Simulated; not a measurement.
# O9CaTa2Bi2, PBE: a self-consistent calculation at fixed positions

Program: an electronic-structure code (development build), plane waves with its own PAW datasets. The cell is a known structure type with other elements put in, at an estimated volume. It was generated, and needn't be a real material.

## Input

Lengths are in Å, energies in eV and positions fractional. Keys for the starting density, mixing and convergence are left out.

```yaml
crystal:
  lattice:
    - [0.0, 3.861697, 0.0]
    - [3.861697, 0.0, 0.0]
    - [1.930849, 1.930849, -12.58216]
  atoms:
    - { symbol: O, position: [0.34032, 0.34032, 0.31936] }
    - { symbol: O, position: [0.65968, 0.65968, 0.68064] }
    - { symbol: Ca, position: [0.0, 0.0, 0.0] }
    - { symbol: Ta, position: [0.412, 0.412, 0.176] }
    - { symbol: Ta, position: [0.588, 0.588, 0.824] }
    - { symbol: O, position: [0.5, 0.5, 0.0] }
    - { symbol: O, position: [0.75, 0.25, 0.5] }
    - { symbol: O, position: [0.25, 0.75, 0.5] }
    - { symbol: O, position: [0.92127, 0.42127, 0.15746] }
    - { symbol: O, position: [0.42127, 0.92127, 0.15746] }
    - { symbol: O, position: [0.07873, 0.57873, 0.84254] }
    - { symbol: O, position: [0.57873, 0.07873, 0.84254] }
    - { symbol: Bi, position: [0.20187, 0.20187, 0.59626] }
    - { symbol: Bi, position: [0.79813, 0.79813, 0.40374] }
kpoints:
  mp_grid: { grid: [5, 5, 2], shift: [0.5, 0.5, 0.5] }
magnetization:
  spin_polarized: false
scf:
  occupations: { method: cold, width: 0.0863 }
  lower_state_search: "off"
hamiltonian:
  pseudopotentials: { kind: paw }
  xc: pbe
total_charge: 2
basis:
  ecutwfc: 420
```

## Result

- Free energy: -51609.9804 eV per cell, -3686.4272 eV per atom (its zero depends on the PAW datasets)
- Energy extrapolated to zero smearing: -51609.9804 eV per cell
- Valence electrons: 118
- k-points at the start of the run: 15
- Spin: not polarised

Electrons near each atom are the smooth valence density's integral over a sphere (radii in Å: O 0.95, Ca 1.40, Ta 1.40, Bi 1.40). The spheres may overlap, only waves up to 11 Å⁻¹ are summed, and the values aren't ionic charges.

| Atom | Electrons |
|---|---|
| O 1 | 5.66 |
| O 2 | 5.66 |
| Ca 3 | 8.25 |
| Ta 4 | 12.21 |
| Ta 5 | 12.21 |
| O 6 | 5.55 |
| O 7 | 5.64 |
| O 8 | 5.64 |
| O 9 | 5.75 |
| O 10 | 5.75 |
| O 11 | 5.75 |
| O 12 | 5.75 |
| Bi 13 | 12.51 |
| Bi 14 | 12.51 |

Long-wave Fourier components of the smooth valence density, as its integral over the cell times exp(-iG·r), in electrons:

| h k l | d, Å | Re | Im |
|---|---|---|---|
| 0 0 1 | 12.582 | -0.80 | 0.00 |
| 0 0 2 | 6.291 | 5.05 | 0.00 |
| 0 0 3 | 4.194 | -20.7 | 0.00 |
| 0 1 0 | 3.817 | -11.8 | 0.00 |
| 0 1 1 | 3.817 | -11.8 | 0.00 |
| 1 0 0 | 3.817 | -11.8 | 0.00 |
| 1 0 1 | 3.817 | -11.8 | 0.00 |
| 0 1 -1 | 3.508 | -1.81 | 0.00 |
| 1 0 -1 | 3.508 | -1.81 | 0.00 |
| 0 1 2 | 3.508 | -1.81 | 0.00 |
| 1 0 2 | 3.508 | -1.81 | 0.00 |
| 0 0 4 | 3.146 | -10.8 | 0.00 |
| 0 1 3 | 3.064 | 26.6 | 0.00 |
| 0 1 -2 | 3.064 | 26.6 | 0.00 |

This state isn't known to be the ground state.
